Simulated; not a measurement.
# Au4Lu4, r2SCAN: a self-consistent calculation at fixed positions

Program: an electronic-structure code (development build), plane waves with its own PAW datasets. The cell is a slab in vacuum. It was generated, and needn't be a real material.

## Input

Lengths are in Å, energies in eV and positions fractional. Keys for the starting density, mixing and convergence are left out.

```yaml
crystal:
  lattice:
    - [4.850831, 0.0, 0.0]
    - [2.464341, -4.320148, 0.0]
    - [0.0, 0.0, 24.0400424]
  atoms:
    - { symbol: Au, position: [0.734579, 0.769837, 0.39381653] }
    - { symbol: Au, position: [0.414587, 0.418894, 0.48272313] }
    - { symbol: Au, position: [0.090508, 0.099189, 0.56328351] }
    - { symbol: Au, position: [0.765347, 0.759816, 0.64642325] }
    - { symbol: Lu, position: [0.420406, 0.411006, 0.35357675] }
    - { symbol: Lu, position: [0.102285, 0.091812, 0.43419182] }
    - { symbol: Lu, position: [0.765381, 0.750106, 0.52448768] }
    - { symbol: Lu, position: [0.448058, 0.411864, 0.60196424] }
kpoints:
  mp_grid: { grid: [4, 4, 1], shift: [0.0, 0.5, 0.0] }
magnetization:
  spin_polarized: false
scf:
  occupations: { method: fermi_dirac }
  lower_state_search: "off"
hamiltonian:
  pseudopotentials: { kind: paw }
  xc: r2scan
efield:
  axis: 3
  dipole_correction: true
basis:
  ecutwfc: 500
```

## Result

- Free energy: -111632.5814 eV per cell, -13954.0727 eV per atom (its zero depends on the PAW datasets)
- Energy extrapolated to zero smearing: -111632.5267 eV per cell
- Valence electrons: 176
- k-points at the start of the run: 8
- Spin: not polarised

Electrons near each atom are the smooth valence density's integral over a sphere (radii in Å: Au 1.40, Lu 1.40). The spheres may overlap, only waves up to 11 Å⁻¹ are summed, and the values aren't ionic charges.

| Atom | Electrons |
|---|---|
| Au 1 | 17.94 |
| Au 2 | 17.99 |
| Au 3 | 17.96 |
| Au 4 | 17.81 |
| Lu 5 | 22.70 |
| Lu 6 | 22.82 |
| Lu 7 | 22.86 |
| Lu 8 | 22.81 |

Long-wave Fourier components of the smooth valence density, as its integral over the cell times exp(-iG·r), in electrons:

| h k l | d, Å | Re | Im |
|---|---|---|---|
| 0 0 1 | 24.040 | -145 | -2.47 |
| 0 0 2 | 12.020 | 70.3 | 1.67 |
| 0 0 3 | 8.013 | 1.67 | 2.71 |
| 0 0 4 | 6.010 | -35.9 | -7.74 |
| 0 0 5 | 4.808 | 28.5 | 9.62 |
| 0 1 0 | 4.320 | -15.3 | 1.65 |
| 0 1 1 | 4.252 | -1.33 | 1.85 |
| 0 1 -1 | 4.252 | 18.0 | -2.39 |
| 1 1 0 | 4.246 | -7.14 | 17.7 |
| 1 0 0 | 4.213 | -18.7 | 5.89 |
| 1 1 1 | 4.181 | 7.13 | -16.4 |
| 1 1 -1 | 4.181 | 3.49 | -2.35 |
| 1 0 1 | 4.150 | -1.27 | 1.24 |
| 1 0 -1 | 4.150 | 22.4 | -7.97 |

This state isn't known to be the ground state.
